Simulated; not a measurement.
# Se2U2, PBE: a self-consistent calculation at fixed positions

Program: an electronic-structure code (development build), plane waves with its own PAW datasets. The cell matches entry 2300551 of the Crystallography Open Database, at 1.032 times its volume per atom.

## Input

Lengths are in Å, energies in eV and positions fractional. Keys for the starting density, mixing and convergence are left out.

```yaml
crystal:
  lattice:
    - [0.0, 5.81858947, 5.81858947]
    - [2.90929474, 0.0, 2.90929474]
    - [2.90929474, 2.90929474, 0.0]
  atoms:
    - { symbol: Se, position: [0.0, 0.0, 0.0] }
    - { symbol: Se, position: [0.5, 0.0, 0.0] }
    - { symbol: U, position: [0.25, 0.5, 0.5] }
    - { symbol: U, position: [0.75, 0.5, 0.5] }
kpoints:
  mp_grid: { grid: [3, 5, 5], shift: [0.0, 0.0, 0.0] }
magnetization:
  spin_polarized: true
scf:
  occupations: { method: fermi_dirac }
hamiltonian:
  pseudopotentials: { kind: paw }
  xc: pbe
basis:
  ecutwfc: 420
```

## Result

- Free energy: -39123.3392 eV per cell, -9780.8348 eV per atom (its zero depends on the PAW datasets)
- Energy extrapolated to zero smearing: -39123.1399 eV per cell
- Valence electrons: 60
- k-points at the start of the run: 24
- Spin: collinear
- Total spin moment of the cell: about 5.5 μB

Electrons near each atom are the smooth valence density's integral over a sphere (radii in Å: Se 1.40, U 1.40). The spheres may overlap, only waves up to 11 Å⁻¹ are summed, and the values aren't ionic charges. The spin moments are the program's own, from other spheres that don't overlap.

| Atom | Electrons | Spin moment, μB |
|---|---|---|
| Se 1 | 15.25 | -0.04 |
| Se 2 | 15.25 | -0.04 |
| U 3 | 10.90 | 2.30 |
| U 4 | 10.90 | 2.30 |

Long-wave Fourier components of the smooth valence density, as the integral over the cell of the density times exp(-iG·r), in electrons:

| h k l | d, Å | Re | Im |
|---|---|---|---|
| 0 1 0 | 3.359 | 10.3 | 0.00 |
| 0 0 1 | 3.359 | 10.3 | 0.00 |
| 2 1 1 | 3.359 | 10.3 | 0.00 |
| 2 0 0 | 3.359 | 10.3 | 0.00 |
| 0 1 1 | 2.909 | 31.8 | 0.00 |
| 2 0 1 | 2.909 | 31.8 | 0.00 |
| 2 1 0 | 2.909 | 31.8 | 0.00 |
| 0 1 -1 | 2.057 | 20.7 | 0.00 |
| 2 2 1 | 2.057 | 20.7 | 0.00 |
| 2 1 2 | 2.057 | 20.7 | 0.00 |
| 2 0 -1 | 2.057 | 20.7 | 0.00 |
| 2 -1 0 | 2.057 | 20.7 | 0.00 |
| 4 1 1 | 2.057 | 20.7 | 0.00 |
| 2 0 2 | 1.754 | 11.0 | 0.00 |

This state isn't known to be the ground state. An open f shell has many self-consistent states, and a run often ends in a higher one.
